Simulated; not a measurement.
# Na4O8Ga4, PBE: a self-consistent calculation at fixed positions

Program: an electronic-structure code (development build), plane waves with its own PAW datasets. The cell is strained, with displaced atoms. It was generated, and needn't be a real material.

## Input

Lengths are in Å, energies in eV and positions fractional. Keys for the starting density, mixing and convergence are left out.

```yaml
crystal:
  lattice:
    - [5.559297, 0.020571, -0.075185]
    - [0.026961, 7.06468, -0.263747]
    - [-0.07245, -0.193912, 5.237029]
  atoms:
    - { symbol: Na, position: [0.563763, 0.879237, 0.0104] }
    - { symbol: Na, position: [0.44376, 0.114375, 0.512685] }
    - { symbol: Na, position: [0.928306, 0.358413, 0.505198] }
    - { symbol: Na, position: [0.071319, 0.618006, 0.026977] }
    - { symbol: O, position: [0.381742, 0.159499, 0.064445] }
    - { symbol: O, position: [0.598039, 0.835553, 0.587366] }
    - { symbol: O, position: [0.112958, 0.669653, 0.589512] }
    - { symbol: O, position: [0.876931, 0.332783, 0.079169] }
    - { symbol: O, position: [0.967337, 0.911352, 0.152024] }
    - { symbol: O, position: [0.031348, 0.095518, 0.66953] }
    - { symbol: O, position: [0.530973, 0.412118, 0.671411] }
    - { symbol: O, position: [0.469057, 0.591039, 0.159669] }
    - { symbol: Ga, position: [0.066675, 0.137525, 0.010827] }
    - { symbol: Ga, position: [0.947914, 0.870778, 0.496429] }
    - { symbol: Ga, position: [0.42796, 0.632195, 0.485714] }
    - { symbol: Ga, position: [0.569116, 0.378874, 0.99171] }
kpoints:
  mp_grid: { grid: [3, 3, 4], shift: [0.0, 0.5, 0.5] }
magnetization:
  spin_polarized: false
scf:
  occupations: { method: fermi_dirac }
  lower_state_search: "off"
hamiltonian:
  pseudopotentials: { kind: paw }
  xc: pbe
basis:
  ecutwfc: 420
```

## Result

- Free energy: -25625.4754 eV per cell, -1601.5922 eV per atom (its zero depends on the PAW datasets)
- Energy extrapolated to zero smearing: -25625.4754 eV per cell
- Valence electrons: 136
- k-points at the start of the run: 18
- Spin: not polarised

Electrons near each atom are the smooth valence density's integral over a sphere (radii in Å: Na 1.40, O 0.95, Ga 1.40). The spheres may overlap, only waves up to 11 Å⁻¹ are summed, and the values aren't ionic charges.

| Atom | Electrons |
|---|---|
| Na 1 | 8.52 |
| Na 2 | 8.48 |
| Na 3 | 8.50 |
| Na 4 | 8.49 |
| O 5 | 5.76 |
| O 6 | 5.75 |
| O 7 | 5.77 |
| O 8 | 5.84 |
| O 9 | 5.72 |
| O 10 | 5.79 |
| O 11 | 5.79 |
| O 12 | 5.86 |
| Ga 13 | 13.82 |
| Ga 14 | 13.29 |
| Ga 15 | 13.65 |
| Ga 16 | 13.87 |

Long-wave Fourier components of the smooth valence density, as the integral over the cell of the density times exp(-iG·r), in electrons:

| h k l | d, Å | Re | Im |
|---|---|---|---|
| 0 1 0 | 7.050 | 0.56 | -0.41 |
| 1 0 0 | 5.558 | -0.36 | -1.01 |
| 0 0 1 | 5.225 | 1.33 | -0.74 |
| 1 1 0 | 4.377 | 18.5 | -2.32 |
| 0 1 -1 | 4.355 | -4.97 | -20.3 |
| 1 -1 0 | 4.352 | 13.9 | 1.23 |
| 0 1 1 | 4.056 | 1.97 | -18.5 |
| 1 0 -1 | 3.859 | 0.22 | 2.47 |
| 1 0 1 | 3.756 | -0.68 | -1.11 |
| 0 2 0 | 3.525 | -3.30 | -0.24 |
| 1 1 -1 | 3.472 | -1.33 | -5.95 |
| 1 -1 1 | 3.385 | 3.85 | -6.22 |
| 1 -1 -1 | 3.304 | 0.27 | -6.27 |
| 1 1 1 | 3.249 | -2.07 | -6.73 |

This state isn't known to be the ground state.
